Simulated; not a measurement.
# Cu4Te2, PBE: a self-consistent calculation at fixed positions

Program: an electronic-structure code (development build), plane waves with its own PAW datasets. The cell is a known structure type with other elements put in, then strained and with its atoms displaced. It was generated, and needn't be a real material.

## Input

Lengths are in Å, energies in eV and positions fractional. Keys for the starting density, mixing and convergence are left out.

```yaml
crystal:
  lattice:
    - [3.993022, -0.077951, 0.058553]
    - [-0.077951, 3.995894, 0.072562]
    - [0.089341, 0.110715, 6.289941]
  atoms:
    - { symbol: Cu, position: [0.029451, 0.00482, 0.999795] }
    - { symbol: Cu, position: [0.534862, 0.539774, 0.010013] }
    - { symbol: Cu, position: [0.005083, 0.490555, 0.277712] }
    - { symbol: Cu, position: [0.529661, 0.964949, 0.735078] }
    - { symbol: Te, position: [0.01261, 0.47147, 0.709274] }
    - { symbol: Te, position: [0.484781, 0.004272, 0.299816] }
kpoints:
  mp_grid: { grid: [5, 5, 3], shift: [0.0, 0.5, 0.0] }
magnetization:
  spin_polarized: false
scf:
  occupations: { method: fermi_dirac }
  lower_state_search: "off"
hamiltonian:
  pseudopotentials: { kind: paw }
  xc: pbe
basis:
  ecutwfc: 420
```

## Result

- Free energy: -40460.0867 eV per cell, -6743.3478 eV per atom (its zero depends on the PAW datasets)
- Energy extrapolated to zero smearing: -40460.0645 eV per cell
- Valence electrons: 108
- k-points at the start of the run: 38
- Spin: not polarised

Electrons near each atom are the smooth valence density's integral over a sphere (radii in Å: Cu 1.40, Te 1.40). The spheres may overlap, only waves up to 11 Å⁻¹ are summed, and the values aren't ionic charges.

| Atom | Electrons |
|---|---|
| Cu 1 | 18.66 |
| Cu 2 | 18.64 |
| Cu 3 | 18.52 |
| Cu 4 | 18.54 |
| Te 5 | 14.19 |
| Te 6 | 14.18 |

Long-wave Fourier components of the smooth valence density, as its integral over the cell times exp(-iG·r), in electrons:

| h k l | d, Å | Re | Im |
|---|---|---|---|
| 0 0 1 | 6.285 | 22.9 | -0.68 |
| 0 1 0 | 3.992 | 0.31 | 3.75 |
| 1 0 0 | 3.989 | 0.40 | 1.02 |
| 0 1 1 | 3.427 | -1.34 | 15.0 |
| 1 0 1 | 3.415 | -3.80 | -8.48 |
| 1 0 -1 | 3.323 | 2.67 | 10.3 |
| 0 1 -1 | 3.315 | 3.62 | -7.63 |
| 0 0 2 | 3.142 | -15.4 | 1.42 |
| 1 -1 0 | 2.880 | -16.6 | 6.43 |
| 1 1 0 | 2.767 | -19.2 | -11.7 |
| 1 -1 -1 | 2.623 | 42.2 | -2.76 |
| 1 -1 1 | 2.613 | 27.9 | -2.46 |
| 1 1 1 | 2.577 | 33.2 | -9.49 |
| 0 1 2 | 2.514 | 1.29 | 5.34 |

This state isn't known to be the ground state.
